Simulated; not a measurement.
# Bi4Sb4Br4, a composed functional: a self-consistent calculation at fixed positions

Program: an electronic-structure code (development build), plane waves with its own PAW datasets. The cell is a known structure type with other elements put in, then strained and with its atoms displaced. It was generated, and needn't be a real material.

## Input

Lengths are in Å, energies in eV and positions fractional. Keys for the starting density, mixing and convergence are left out.

```yaml
crystal:
  lattice:
    - [8.635861, -0.024739, -0.153498]
    - [-0.029414, 10.057728, 0.220984]
    - [-0.073867, 0.089441, 4.15174]
  atoms:
    - { symbol: Bi, position: [0.827972, 0.05683, 0.255544] }
    - { symbol: Bi, position: [0.183189, 0.930638, 0.715939] }
    - { symbol: Bi, position: [0.346127, 0.436936, 0.284761] }
    - { symbol: Bi, position: [0.637587, 0.564821, 0.787931] }
    - { symbol: Sb, position: [0.12067, 0.129585, 0.29905] }
    - { symbol: Sb, position: [0.889719, 0.880144, 0.722884] }
    - { symbol: Sb, position: [0.594349, 0.391683, 0.212263] }
    - { symbol: Sb, position: [0.366373, 0.628741, 0.726432] }
    - { symbol: Br, position: [0.47886, 0.833024, 0.25564] }
    - { symbol: Br, position: [0.474875, 0.191502, 0.696395] }
    - { symbol: Br, position: [0.021355, 0.689122, 0.239891] }
    - { symbol: Br, position: [0.009486, 0.324809, 0.800449] }
kpoints:
  mp_grid: { grid: [2, 2, 4], shift: [0.0, 0.0, 0.0] }
magnetization:
  spin_polarized: false
scf:
  occupations: { method: fermi_dirac }
  lower_state_search: "off"
hamiltonian:
  pseudopotentials: { kind: paw }
  xc: { exchange: { rpw86: 0.68, slater: 0.32 }, correlation: pbe }
basis:
  ecutwfc: 420
```

## Result

- Free energy: -86159.2515 eV per cell, -7179.9376 eV per atom (its zero depends on the PAW datasets)
- Energy extrapolated to zero smearing: -86159.1471 eV per cell
- Valence electrons: 148
- k-points at the start of the run: 12
- Spin: not polarised

Electrons near each atom are the smooth valence density's integral over a sphere (radii in Å: Bi 1.40, Sb 1.40, Br 1.40). The spheres may overlap, only waves up to 11 Å⁻¹ are summed, and the values aren't ionic charges.

| Atom | Electrons |
|---|---|
| Bi 1 | 13.00 |
| Bi 2 | 12.97 |
| Bi 3 | 13.28 |
| Bi 4 | 13.19 |
| Sb 5 | 13.18 |
| Sb 6 | 13.26 |
| Sb 7 | 13.69 |
| Sb 8 | 13.31 |
| Br 9 | 6.01 |
| Br 10 | 6.03 |
| Br 11 | 6.01 |
| Br 12 | 5.99 |

Long-wave Fourier components of the smooth valence density, as its integral over the cell times exp(-iG·r), in electrons:

| h k l | d, Å | Re | Im |
|---|---|---|---|
| 0 1 0 | 10.051 | -0.49 | 1.67 |
| 1 0 0 | 8.632 | -4.50 | -7.53 |
| 1 -1 0 | 6.563 | 42.5 | 0.82 |
| 1 1 0 | 6.533 | 43.6 | 2.12 |
| 0 2 0 | 5.025 | 21.1 | 2.42 |
| 1 -2 0 | 4.352 | -0.40 | 5.00 |
| 1 2 0 | 4.334 | -8.07 | 3.57 |
| 2 0 0 | 4.316 | 5.05 | 1.78 |
| 0 0 1 | 4.147 | -6.52 | -0.23 |
| 2 -1 0 | 3.972 | 7.43 | 6.60 |
| 2 1 0 | 3.959 | -21.5 | 1.14 |
| 0 1 1 | 3.893 | -37.0 | -0.21 |
| 1 0 -1 | 3.791 | -4.99 | 7.84 |
| 0 1 -1 | 3.776 | 20.9 | -0.54 |

This state isn't known to be the ground state.
